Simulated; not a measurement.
# Al2La7Cd3I6, PBE: a self-consistent calculation at fixed positions

Program: an electronic-structure code (development build), plane waves with its own PAW datasets. The cell is a stack of two films. It was generated, and needn't be a real material.

## Input

Lengths are in Å, energies in eV and positions fractional. Keys for the starting density, mixing and convergence are left out.

```yaml
crystal:
  lattice:
    - [5.753314, -0.066879, -0.042121]
    - [-0.050729, 4.635105, -0.023733]
    - [-0.130885, -0.097227, 18.48244]
  atoms:
    - { symbol: Al, position: [0.249641, 0.080038, 0.138374] }
    - { symbol: Al, position: [0.738146, 0.128959, 0.045393] }
    - { symbol: La, position: [0.726025, 0.10935, 0.234336] }
    - { symbol: Cd, position: [0.196915, 0.64261, 0.223279] }
    - { symbol: Cd, position: [0.006847, 0.637194, 0.096396] }
    - { symbol: Cd, position: [0.490505, 0.584849, 0.092302] }
    - { symbol: La, position: [0.099072, 0.936815, 0.360196] }
    - { symbol: La, position: [0.612393, 0.453645, 0.479196] }
    - { symbol: La, position: [0.076009, 0.915761, 0.597104] }
    - { symbol: La, position: [0.589683, 0.45169, 0.699701] }
    - { symbol: La, position: [0.115691, 0.923381, 0.810969] }
    - { symbol: La, position: [0.589063, 0.413021, 0.9422] }
    - { symbol: I, position: [0.617839, 0.904437, 0.36438] }
    - { symbol: I, position: [0.123305, 0.411729, 0.480761] }
    - { symbol: I, position: [0.60672, 0.917663, 0.586575] }
    - { symbol: I, position: [0.086452, 0.472801, 0.70427] }
    - { symbol: I, position: [0.600538, 0.927974, 0.828971] }
    - { symbol: I, position: [0.120851, 0.44279, 0.930045] }
kpoints:
  mp_grid: { grid: [3, 4, 1], shift: [0.5, 0.0, 0.0] }
magnetization:
  spin_polarized: false
scf:
  occupations: { method: cold, width: 0.1172 }
  lower_state_search: "off"
hamiltonian:
  pseudopotentials: { kind: paw }
  xc: pbe
basis:
  ecutwfc: 420
```

## Result

- Free energy: -114668.9159 eV per cell, -6370.4953 eV per atom (its zero depends on the PAW datasets)
- Energy extrapolated to zero smearing: -114668.9069 eV per cell
- Valence electrons: 245
- k-points at the start of the run: 7
- Spin: not polarised

Electrons near each atom are the smooth valence density's integral over a sphere (radii in Å: Al 1.40, La 1.40, Cd 1.40, I 1.40). The spheres may overlap, only waves up to 11 Å⁻¹ are summed, and the values aren't ionic charges.

| Atom | Electrons |
|---|---|
| Al 1 | 2.04 |
| Al 2 | 2.18 |
| La 3 | 8.34 |
| Cd 4 | 18.94 |
| Cd 5 | 18.93 |
| Cd 6 | 18.93 |
| La 7 | 8.45 |
| La 8 | 8.49 |
| La 9 | 8.51 |
| La 10 | 8.44 |
| La 11 | 8.47 |
| La 12 | 8.58 |
| I 13 | 15.44 |
| I 14 | 15.32 |
| I 15 | 15.40 |
| I 16 | 15.42 |
| I 17 | 15.32 |
| I 18 | 15.29 |

Long-wave Fourier components of the smooth valence density, as its integral over the cell times exp(-iG·r), in electrons:

| h k l | d, Å | Re | Im |
|---|---|---|---|
| 0 0 1 | 18.480 | 2.74 | -2.99 |
| 0 0 2 | 9.240 | 0.68 | -14.6 |
| 0 0 3 | 6.160 | -14.5 | -9.21 |
| 1 0 0 | 5.752 | 3.96 | -10.8 |
| 1 0 -1 | 5.515 | 7.98 | -6.89 |
| 1 0 1 | 5.469 | -5.35 | -9.52 |
| 1 0 -2 | 4.915 | 1.40 | 12.1 |
| 1 0 2 | 4.851 | -10.6 | -0.69 |
| 0 1 0 | 4.634 | -31.0 | 35.7 |
| 0 0 4 | 4.620 | -18.6 | -3.24 |
| 0 1 -1 | 4.506 | -51.2 | 2.80 |
| 0 1 1 | 4.484 | -11.3 | 15.3 |
| 1 0 -3 | 4.235 | -4.87 | 9.63 |
| 1 0 3 | 4.174 | 4.11 | 9.60 |

This state isn't known to be the ground state.
